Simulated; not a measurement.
# Ca2Sn2B4O12Be, a composed functional: a self-consistent calculation at fixed positions

Program: an electronic-structure code (development build), plane waves with its own PAW datasets. The cell is a crystal's, with a point defect. It was generated, and needn't be a real material.

## Input

Lengths are in Å, energies in eV and positions fractional. Keys for the starting density, mixing and convergence are left out.

```yaml
crystal:
  lattice:
    - [4.825219, 2.772001, -5.335596]
    - [-2.406847, 4.167562, 0.010228]
    - [2.398551, 1.397425, 5.328835]
  atoms:
    - { symbol: Ca, position: [0.00656, 0.002369, 0.005593] }
    - { symbol: Ca, position: [0.503031, 0.514676, 0.498251] }
    - { symbol: Sn, position: [0.007282, 0.499695, 0.492407] }
    - { symbol: Sn, position: [0.49956, 0.992856, 0.001291] }
    - { symbol: B, position: [0.26727, 0.496758, 0.984057] }
    - { symbol: B, position: [0.758942, 0.003814, 0.470857] }
    - { symbol: B, position: [0.240532, 0.995942, 0.514596] }
    - { symbol: B, position: [0.737726, 0.492325, 0.021586] }
    - { symbol: O, position: [0.387628, 0.347061, 0.105418] }
    - { symbol: O, position: [0.896387, 0.831024, 0.625474] }
    - { symbol: O, position: [0.281699, 0.781891, 0.00423] }
    - { symbol: O, position: [0.772668, 0.296173, 0.503603] }
    - { symbol: O, position: [0.104034, 0.381145, 0.837891] }
    - { symbol: O, position: [0.60664, 0.890997, 0.337197] }
    - { symbol: O, position: [0.10965, 0.166197, 0.388614] }
    - { symbol: O, position: [0.606505, 0.657162, 0.890568] }
    - { symbol: O, position: [0.226176, 0.714649, 0.492635] }
    - { symbol: O, position: [0.725683, 0.223494, 0.00679] }
    - { symbol: O, position: [0.388345, 0.115922, 0.6727] }
    - { symbol: O, position: [0.888208, 0.61893, 0.164166] }
    - { symbol: Be, position: [0.376239, 0.017638, 0.359814] }
kpoints:
  mp_grid: { grid: [3, 4, 3], shift: [0.5, 0.0, 0.5] }
magnetization:
  spin_polarized: false
scf:
  occupations: { method: fermi_dirac }
  lower_state_search: "off"
hamiltonian:
  pseudopotentials: { kind: paw }
  xc: { exchange: r2scan, correlation: pbe }
basis:
  ecutwfc: 500
```

## Result

- Free energy: -23275.9723 eV per cell, -1108.3796 eV per atom (its zero depends on the PAW datasets)
- Energy extrapolated to zero smearing: -23275.9545 eV per cell
- Valence electrons: 134
- k-points at the start of the run: 19
- Spin: not polarised

Electrons near each atom are the smooth valence density's integral over a sphere (radii in Å: Ca 1.40, Sn 1.40, B 1.15, O 0.95, Be 1.31). The spheres may overlap, only waves up to 11 Å⁻¹ are summed, and the values aren't ionic charges.

| Atom | Electrons |
|---|---|
| Ca 1 | 8.54 |
| Ca 2 | 8.62 |
| Sn 3 | 12.88 |
| Sn 4 | 12.95 |
| B 5 | 5.80 |
| B 6 | 4.99 |
| B 7 | 5.86 |
| B 8 | 5.81 |
| O 9 | 6.10 |
| O 10 | 5.88 |
| O 11 | 6.00 |
| O 12 | 5.93 |
| O 13 | 5.92 |
| O 14 | 6.04 |
| O 15 | 6.03 |
| O 16 | 6.01 |
| O 17 | 6.02 |
| O 18 | 6.04 |
| O 19 | 5.98 |
| O 20 | 5.99 |
| Be 21 | 2.60 |

Long-wave Fourier components of the smooth valence density, as its integral over the cell times exp(-iG·r), in electrons:

| h k l | d, Å | Re | Im |
|---|---|---|---|
| 1 0 0 | 7.400 | -1.26 | -2.19 |
| 0 0 1 | 5.768 | -0.09 | -2.15 |
| 1 0 -1 | 5.331 | -17.6 | 0.58 |
| 0 1 0 | 4.813 | -0.06 | 0.73 |
| 1 -1 0 | 4.038 | -10.5 | -0.12 |
| 1 0 1 | 4.034 | -10.6 | 0.95 |
| 1 1 0 | 4.030 | -9.86 | -2.88 |
| 0 1 1 | 3.700 | 14.3 | -0.77 |
| 2 0 0 | 3.700 | 14.7 | -0.12 |
| 0 1 -1 | 3.690 | 13.1 | 0.11 |
| 2 0 -1 | 3.608 | 0.57 | 0.62 |
| 1 -1 -1 | 3.580 | 0.84 | -1.01 |
| 1 1 -1 | 3.565 | 1.10 | 0.10 |
| 1 1 1 | 3.093 | 0.27 | 0.09 |

This state isn't known to be the ground state.
